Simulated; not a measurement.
# H2O4In2, a composed functional: a self-consistent calculation at fixed positions

Program: an electronic-structure code (development build), plane waves with its own PAW datasets. The cell is strained, with displaced atoms. It was generated, and needn't be a real material.

## Input

Lengths are in Å, energies in eV and positions fractional. Keys for the starting density, mixing and convergence are left out.

```yaml
crystal:
  lattice:
    - [5.306827, -0.071848, -0.022202]
    - [-0.062286, 4.484842, -0.005018]
    - [-0.013802, -0.003598, 3.303204]
  atoms:
    - { symbol: H, position: [0.516557, 0.206218, 0.986487] }
    - { symbol: H, position: [0.019599, 0.807285, 0.503395] }
    - { symbol: O, position: [0.620689, 0.010611, 0.991426] }
    - { symbol: O, position: [0.141761, 0.973167, 0.48839] }
    - { symbol: O, position: [0.351733, 0.469321, 0.00864] }
    - { symbol: O, position: [0.839427, 0.521388, 0.495536] }
    - { symbol: In, position: [0.999876, 0.267324, 0.006142] }
    - { symbol: In, position: [0.517144, 0.739893, 0.481907] }
kpoints:
  mp_grid: { grid: [2, 3, 4], shift: [0, 0, 0] }
magnetization:
  spin_polarized: false
scf:
  occupations: { method: fermi_dirac }
hamiltonian:
  pseudopotentials: { kind: paw }
  xc:
    exchange: pbe
    correlation: pbe
    exx: { coeff: 0.427, omega: 0.219 }
basis:
  ecutwfc: 420
```

## Result

The hybrid ran on the mesh above. Its free energy and density were then corrected to a 4×4×5 mesh, by adding the change that a PBE run showed between the two meshes.

- Free energy: -13510.3309 eV per cell, -1688.7914 eV per atom (its zero depends on the PAW datasets)
- Valence electrons: 52
- k-points at the start of the run: 14
- Spin: not polarised

Electrons near each atom are the smooth valence density's integral over a sphere (radii in Å: H 0.66, O 0.95, In 1.40). The spheres may overlap, only waves up to 11 Å⁻¹ are summed, and the values aren't ionic charges.

| Atom | Electrons |
|---|---|
| H 1 | 0.91 |
| H 2 | 1.08 |
| O 3 | 5.92 |
| O 4 | 5.92 |
| O 5 | 5.78 |
| O 6 | 5.80 |
| In 7 | 11.51 |
| In 8 | 11.72 |

Long-wave Fourier components of the smooth valence density, as the integral over the cell of the density times exp(-iG·r), in electrons:

| h k l | d, Å | Re | Im |
|---|---|---|---|
| 1 0 0 | 5.305 | -0.86 | 0.82 |
| 0 1 0 | 4.484 | -1.31 | 0.26 |
| 1 -1 0 | 3.472 | 0.64 | 13.1 |
| 1 1 0 | 3.379 | -1.71 | -14.3 |
| 0 0 1 | 3.303 | 0.03 | -1.67 |
| 1 0 -1 | 2.815 | 2.75 | -1.73 |
| 1 0 1 | 2.793 | 1.91 | -1.31 |
| 0 1 -1 | 2.662 | -0.80 | -17.0 |
| 0 1 1 | 2.656 | 0.34 | -16.3 |
| 2 0 0 | 2.653 | 10.5 | -2.10 |
| 1 -1 -1 | 2.397 | -2.98 | 12.4 |
| 1 -1 1 | 2.389 | -1.74 | 11.3 |
| 1 1 -1 | 2.370 | -0.81 | 11.9 |
| 1 1 1 | 2.354 | -3.13 | 11.2 |

This state isn't known to be the ground state.
